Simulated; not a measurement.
# V2O2Cl2H2, r2SCAN +U with spin-orbit coupling: a self-consistent calculation at fixed positions

Program: an electronic-structure code (development build), plane waves with its own PAW datasets. The cell is a known structure type with other elements put in, at an estimated volume. It was generated, and needn't be a real material.

## Input

Lengths are in Å, energies in eV and positions fractional. Keys for the starting density, mixing and convergence are left out.

```yaml
crystal:
  lattice:
    - [3.409992, 0.0, 0.0]
    - [-1.704996, 2.95314, 0.0]
    - [0.0, 0.0, 9.519188]
  atoms:
    - { symbol: V, position: [0.3333, 0.6667, 0.00791], spin: 2, spin_axis: [0.0, 0.0, 1.0] }
    - { symbol: V, position: [0.6666, 0.3333, 0.50791], spin: -2, spin_axis: [0.0, 0.0, 1.0] }
    - { symbol: O, position: [0.0, 0.0, 0.0892] }
    - { symbol: O, position: [0.0, 0.0, 0.5892] }
    - { symbol: Cl, position: [0.3333, 0.6667, 0.3433] }
    - { symbol: Cl, position: [0.6666, 0.3333, 0.8433] }
    - { symbol: H, position: [0.0, 0.0, 0.18] }
    - { symbol: H, position: [0.0, 0.0, 0.68] }
kpoints:
  mp_grid: { grid: [6, 6, 2], shift: [0.0, 0.0, 0.0] }
magnetization:
  noncollinear: true
  spin_orbit: true
scf:
  occupations: { method: gaussian, width: 0.029 }
hamiltonian:
  pseudopotentials: { kind: paw_fr }
  xc: r2scan
  hubbard:
    projectors: all-electron-ortho-atomic
    sites: [{ species: V, l: d, u: 3.74, j: 0.52 }]
basis:
  ecutwfc: 500
```

## Result

- Free energy: -9172.8639 eV per cell, -1146.6080 eV per atom (its zero depends on the PAW datasets)
- Energy extrapolated to zero smearing: -9172.8639 eV per cell
- Valence electrons: 54
- k-points at the start of the run: 42
- Spin: spinor wavefunctions
- Total spin moment of the cell: about (0.0, 0.0, 0.0) μB

Electrons near each atom are the smooth valence density's integral over a sphere (radii in Å: V 1.40, O 0.95, Cl 1.28, H 0.66). The spheres may overlap, only waves up to 11 Å⁻¹ are summed, and the values aren't ionic charges. The spin moments are the program's own, under a smooth weight round each atom that overlaps its neighbours', so an atom can show some of a neighbour's spin and they needn't add up to the total.

| Atom | Electrons | Spin moment (x, y, z), μB |
|---|---|---|
| V 1 | 12.12 | 0.00, 0.00, 2.43 |
| V 2 | 12.12 | 0.00, 0.00, -2.43 |
| O 3 | 6.06 | 0.00, 0.00, 0.27 |
| O 4 | 6.06 | 0.00, 0.00, -0.27 |
| Cl 5 | 6.38 | 0.00, 0.00, -0.06 |
| Cl 6 | 6.38 | 0.00, 0.00, 0.06 |
| H 7 | 1.38 | 0.00, 0.00, 0.06 |
| H 8 | 1.38 | 0.00, 0.00, -0.06 |

Eigenvalues of the Hubbard occupation matrices (spin and orbital together):

- V 1 3d: 0.03 0.03 0.03 0.11 0.11 0.12 0.12 0.99 0.99 0.99
- V 2 3d: 0.03 0.03 0.03 0.11 0.11 0.12 0.12 0.99 0.99 0.99

Long-wave Fourier components of the smooth valence density, as its integral over the cell times exp(-iG·r), in electrons:

| h k l | d, Å | Re | Im |
|---|---|---|---|
| 0 0 2 | 4.760 | 20.6 | -3.12 |
| 0 1 0 | 2.953 | -1.72 | 0.00 |
| 1 0 0 | 2.953 | -1.73 | 0.00 |
| 1 -1 0 | 2.953 | -1.73 | 0.00 |
| 0 1 1 | 2.821 | 5.32 | 10.8 |
| 0 1 -1 | 2.821 | -5.32 | 10.8 |
| 1 0 1 | 2.821 | -5.31 | -10.8 |
| 1 0 -1 | 2.821 | 5.32 | -10.8 |
| 1 -1 1 | 2.821 | 5.31 | 10.8 |
| 1 -1 -1 | 2.821 | -5.32 | 10.8 |
| 0 1 2 | 2.509 | -3.35 | -9.57 |
| 0 1 -2 | 2.509 | -3.35 | 9.57 |
| 1 0 2 | 2.509 | -3.36 | -9.57 |
| 1 0 -2 | 2.509 | -3.36 | 9.57 |

This state isn't known to be the ground state.
